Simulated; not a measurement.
# S4Sb4I4, PBE: a self-consistent calculation at fixed positions

Program: an electronic-structure code (development build), plane waves with its own PAW datasets. The cell is strained, with displaced atoms. It was generated, and needn't be a real material.

## Input

Lengths are in Å, energies in eV and positions fractional. Keys for the starting density, mixing and convergence are left out.

```yaml
crystal:
  lattice:
    - [8.657901, 0.046242, -0.03533]
    - [0.054981, 10.357851, -0.041869]
    - [-0.017001, -0.016946, 4.181968]
  atoms:
    - { symbol: S, position: [0.843382, 0.050664, 0.216996] }
    - { symbol: S, position: [0.171832, 0.955592, 0.738715] }
    - { symbol: S, position: [0.343359, 0.451308, 0.225142] }
    - { symbol: S, position: [0.667103, 0.55251, 0.73839] }
    - { symbol: Sb, position: [0.114798, 0.126462, 0.268508] }
    - { symbol: Sb, position: [0.881232, 0.875417, 0.76326] }
    - { symbol: Sb, position: [0.627384, 0.379462, 0.234877] }
    - { symbol: Sb, position: [0.391029, 0.620003, 0.750411] }
    - { symbol: I, position: [0.520493, 0.824044, 0.226457] }
    - { symbol: I, position: [0.494274, 0.175747, 0.755935] }
    - { symbol: I, position: [0.019075, 0.67118, 0.226659] }
    - { symbol: I, position: [0.003501, 0.327011, 0.768013] }
kpoints:
  mp_grid: { grid: [2, 2, 4], shift: [0.5, 0.5, 0.5] }
magnetization:
  spin_polarized: false
scf:
  occupations: { method: fermi_dirac }
  lower_state_search: "off"
hamiltonian:
  pseudopotentials: { kind: paw }
  xc: pbe
basis:
  ecutwfc: 420
```

## Result

- Free energy: -59601.2895 eV per cell, -4966.7741 eV per atom (its zero depends on the PAW datasets)
- Energy extrapolated to zero smearing: -59601.2894 eV per cell
- Valence electrons: 152
- k-points at the start of the run: 8
- Spin: not polarised

Electrons near each atom are the smooth valence density's integral over a sphere (radii in Å: S 1.32, Sb 1.40, I 1.40). The spheres may overlap, only waves up to 11 Å⁻¹ are summed, and the values aren't ionic charges.

| Atom | Electrons |
|---|---|
| S 1 | 5.24 |
| S 2 | 5.17 |
| S 3 | 5.20 |
| S 4 | 5.23 |
| Sb 5 | 12.87 |
| Sb 6 | 12.79 |
| Sb 7 | 12.82 |
| Sb 8 | 12.86 |
| I 9 | 15.05 |
| I 10 | 15.04 |
| I 11 | 15.04 |
| I 12 | 15.06 |

Long-wave Fourier components of the smooth valence density, as its integral over the cell times exp(-iG·r), in electrons:

| h k l | d, Å | Re | Im |
|---|---|---|---|
| 0 1 0 | 10.357 | -1.24 | -0.31 |
| 1 0 0 | 8.657 | 0.07 | 0.54 |
| 1 1 0 | 6.677 | 8.66 | -0.53 |
| 1 -1 0 | 6.608 | 11.4 | 1.81 |
| 0 2 0 | 5.179 | -16.3 | -0.69 |
| 1 2 0 | 4.465 | -24.9 | 0.49 |
| 1 -2 0 | 4.424 | 24.6 | -0.13 |
| 2 0 0 | 4.329 | 47.6 | -5.59 |
| 0 0 1 | 4.182 | 7.20 | 0.39 |
| 2 1 0 | 4.009 | -20.3 | 1.21 |
| 2 -1 0 | 3.979 | 19.1 | 0.58 |
| 0 1 -1 | 3.889 | -10.8 | 1.46 |
| 0 1 1 | 3.867 | 8.26 | 2.07 |
| 1 0 -1 | 3.777 | -0.94 | 3.30 |

This state isn't known to be the ground state.
